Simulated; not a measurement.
# LuBi2O4Cl, a composed functional: a self-consistent calculation at fixed positions

Program: an electronic-structure code (development build), plane waves with its own PAW datasets. The cell is a known structure type with other elements put in, at an estimated volume. It was generated, and needn't be a real material.

## Input

Lengths are in Å, energies in eV and positions fractional. Keys for the starting density, mixing and convergence are left out.

```yaml
crystal:
  lattice:
    - [3.755631, 0.0, 0.0]
    - [0.0, 3.755631, 0.0]
    - [0.0, 0.0, 8.917767]
  atoms:
    - { symbol: Lu, position: [0.0, 0.0, 0.0] }
    - { symbol: Bi, position: [0.5, 0.5, 0.7293] }
    - { symbol: Bi, position: [0.5, 0.5, 0.2707] }
    - { symbol: O, position: [0.5, 0.0, 0.854] }
    - { symbol: O, position: [0.0, 0.5, 0.854] }
    - { symbol: O, position: [0.5, 0.0, 0.146] }
    - { symbol: O, position: [0.0, 0.5, 0.146] }
    - { symbol: Cl, position: [0.0, 0.0, 0.5] }
kpoints:
  mp_grid: { grid: [5, 5, 2], shift: [0.5, 0.5, 0.5] }
magnetization:
  spin_polarized: false
scf:
  occupations: { method: cold, width: 0.1746 }
  lower_state_search: "off"
hamiltonian:
  pseudopotentials: { kind: paw }
  xc: { exchange: r2scan, correlation: pbe }
basis:
  ecutwfc: 500
```

## Result

- Free energy: -42925.7028 eV per cell, -5365.7129 eV per atom (its zero depends on the PAW datasets)
- Energy extrapolated to zero smearing: -42925.7028 eV per cell
- Valence electrons: 86
- k-points at the start of the run: 6
- Spin: not polarised

Electrons near each atom are the smooth valence density's integral over a sphere (radii in Å: Lu 1.40, Bi 1.40, O 0.95, Cl 1.28). The spheres may overlap, only waves up to 11 Å⁻¹ are summed, and the values aren't ionic charges.

| Atom | Electrons |
|---|---|
| Lu 1 | 23.09 |
| Bi 2 | 12.80 |
| Bi 3 | 12.80 |
| O 4 | 5.82 |
| O 5 | 5.82 |
| O 6 | 5.82 |
| O 7 | 5.82 |
| Cl 8 | 6.24 |

Long-wave Fourier components of the smooth valence density, as its integral over the cell times exp(-iG·r), in electrons:

| h k l | d, Å | Re | Im |
|---|---|---|---|
| 0 0 1 | 8.918 | 27.8 | 0.00 |
| 0 0 2 | 4.459 | -0.48 | 0.00 |
| 0 1 0 | 3.756 | 4.81 | 0.00 |
| 1 0 0 | 3.756 | 4.81 | 0.00 |
| 0 1 1 | 3.461 | 16.8 | 0.00 |
| 0 1 -1 | 3.461 | 16.8 | 0.00 |
| 1 0 1 | 3.461 | 16.8 | 0.00 |
| 1 0 -1 | 3.461 | 16.8 | 0.00 |
| 0 0 3 | 2.973 | 2.85 | 0.00 |
| 0 1 2 | 2.873 | 34.6 | 0.00 |
| 0 1 -2 | 2.873 | 34.6 | 0.00 |
| 1 0 2 | 2.873 | 34.6 | 0.00 |
| 1 0 -2 | 2.873 | 34.6 | 0.00 |
| 1 1 0 | 2.656 | 15.8 | 0.00 |

This state isn't known to be the ground state.
